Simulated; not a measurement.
# Os4Se8Ga, a composed functional: a self-consistent calculation at fixed positions

Program: an electronic-structure code (development build), plane waves with its own PAW datasets. The cell is a crystal's, with a point defect. It was generated, and needn't be a real material.

## Input

Lengths are in Å, energies in eV and positions fractional. Keys for the starting density, mixing and convergence are left out.

```yaml
crystal:
  lattice:
    - [6.062071, -0.020915, -0.008496]
    - [-0.020915, 6.081039, -0.004769]
    - [-0.008496, -0.004769, 6.104649]
  atoms:
    - { symbol: Os, position: [0.994365, 0.007531, 0.990945] }
    - { symbol: Os, position: [0.492247, 0.01056, 0.514372] }
    - { symbol: Os, position: [0.493229, 0.502006, 0.00528] }
    - { symbol: Os, position: [0.994534, 0.491754, 0.488328] }
    - { symbol: Se, position: [0.387739, 0.380211, 0.390069] }
    - { symbol: Se, position: [0.120566, 0.616979, 0.877843] }
    - { symbol: Se, position: [0.889135, 0.123434, 0.612019] }
    - { symbol: Se, position: [0.619816, 0.881129, 0.121737] }
    - { symbol: Se, position: [0.629958, 0.613475, 0.615606] }
    - { symbol: Se, position: [0.887516, 0.38277, 0.10574] }
    - { symbol: Se, position: [0.117446, 0.891683, 0.393328] }
    - { symbol: Se, position: [0.399019, 0.113214, 0.882934] }
    - { symbol: Ga, position: [0.771521, 0.781686, 0.376933] }
kpoints:
  mp_grid: { grid: [3, 3, 3], shift: [0.5, 0.5, 0.0] }
magnetization:
  spin_polarized: false
scf:
  occupations: { method: methfessel_paxton, width: 0.1319 }
  lower_state_search: "off"
hamiltonian:
  pseudopotentials: { kind: paw }
  xc:
    exchange: { pbe: { weight: 1.0, kappa: 0.471, mu: 0.2293 } }
    correlation: lda
basis:
  ecutwfc: 420
```

## Result

- Free energy: -93713.4991 eV per cell, -7208.7307 eV per atom (its zero depends on the PAW datasets)
- Energy extrapolated to zero smearing: -93713.4995 eV per cell
- Valence electrons: 205
- k-points at the start of the run: 14
- Spin: not polarised

Electrons near each atom are the smooth valence density's integral over a sphere (radii in Å: Os 1.40, Se 1.40, Ga 1.40). The spheres may overlap, only waves up to 11 Å⁻¹ are summed, and the values aren't ionic charges.

| Atom | Electrons |
|---|---|
| Os 1 | 14.98 |
| Os 2 | 15.20 |
| Os 3 | 14.98 |
| Os 4 | 15.19 |
| Se 5 | 15.28 |
| Se 6 | 15.23 |
| Se 7 | 15.40 |
| Se 8 | 15.90 |
| Se 9 | 15.76 |
| Se 10 | 15.30 |
| Se 11 | 15.49 |
| Se 12 | 15.34 |
| Ga 13 | 14.33 |

Long-wave Fourier components of the smooth valence density, as its integral over the cell times exp(-iG·r), in electrons:

| h k l | d, Å | Re | Im |
|---|---|---|---|
| 0 0 1 | 6.105 | -9.50 | -6.02 |
| 0 1 0 | 6.081 | 2.50 | 8.21 |
| 1 0 0 | 6.062 | 1.70 | 12.7 |
| 0 1 -1 | 4.312 | -9.54 | -6.08 |
| 1 -1 0 | 4.308 | 9.99 | 0.26 |
| 1 0 -1 | 4.308 | -9.63 | -5.67 |
| 0 1 1 | 4.305 | 5.31 | -5.88 |
| 1 0 1 | 4.295 | 5.74 | -7.66 |
| 1 1 0 | 4.278 | -10.8 | 2.20 |
| 1 -1 -1 | 3.521 | -7.90 | 13.0 |
| 1 -1 1 | 3.518 | -3.69 | -4.94 |
| 1 1 -1 | 3.509 | 8.00 | -7.27 |
| 1 1 1 | 3.498 | 11.4 | 6.48 |
| 0 0 2 | 3.052 | 49.3 | 9.32 |

This state isn't known to be the ground state.
